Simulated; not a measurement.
# DyCr, PBE: a self-consistent calculation at fixed positions

Program: an electronic-structure code (development build), plane waves with its own PAW datasets. The cell is a known structure type with other elements put in, then strained and with its atoms displaced. It was generated, and needn't be a real material.

## Input

Lengths are in Å, energies in eV and positions fractional. Keys for the starting density, mixing and convergence are left out.

```yaml
crystal:
  lattice:
    - [-0.010866, 2.787218, 2.775585]
    - [2.725997, -0.01314, 2.777859]
    - [2.749038, 2.812533, -0.036181]
  atoms:
    - { symbol: Dy, position: [0.995429, 0.000981, 0.023527] }
    - { symbol: Cr, position: [0.459142, 0.525801, 0.566558] }
kpoints:
  mp_grid: { grid: [6, 6, 6], shift: [0.0, 0.0, 0.0] }
magnetization:
  spin_polarized: false
scf:
  occupations: { method: fermi_dirac }
  lower_state_search: "off"
hamiltonian:
  pseudopotentials: { kind: paw }
  xc: pbe
basis:
  ecutwfc: 420
```

## Result

- Free energy: -13977.1251 eV per cell, -6988.5625 eV per atom (its zero depends on the PAW datasets)
- Energy extrapolated to zero smearing: -13976.8297 eV per cell
- Valence electrons: 34
- k-points at the start of the run: 112
- Spin: not polarised

Electrons near each atom are the smooth valence density's integral over a sphere (radii in Å: Dy 1.40, Cr 1.40). The spheres may overlap, only waves up to 11 Å⁻¹ are summed, and the values aren't ionic charges.

| Atom | Electrons |
|---|---|
| Dy 1 | 18.13 |
| Cr 2 | 13.27 |

Long-wave Fourier components of the smooth valence density, as its integral over the cell times exp(-iG·r), in electrons:

| h k l | d, Å | Re | Im |
|---|---|---|---|
| 0 0 1 | 3.244 | 4.20 | 2.05 |
| 0 1 0 | 3.208 | 3.59 | 1.51 |
| 1 0 0 | 3.205 | 3.78 | -2.12 |
| 1 1 1 | 3.188 | 3.85 | 1.46 |
| 1 0 1 | 2.806 | 20.8 | -2.86 |
| 1 1 0 | 2.795 | 20.8 | 1.11 |
| 0 1 1 | 2.743 | 19.0 | -6.61 |
| 0 1 -1 | 1.994 | 14.9 | 2.89 |
| 1 0 -1 | 1.970 | 13.4 | 5.56 |
| 2 1 1 | 1.967 | 15.0 | -1.25 |
| 1 1 2 | 1.966 | 12.9 | -6.67 |
| 1 -1 0 | 1.957 | 14.3 | 2.92 |
| 1 2 1 | 1.946 | 14.0 | -4.09 |
| 1 0 2 | 1.698 | 2.03 | 1.22 |

This state isn't known to be the ground state.
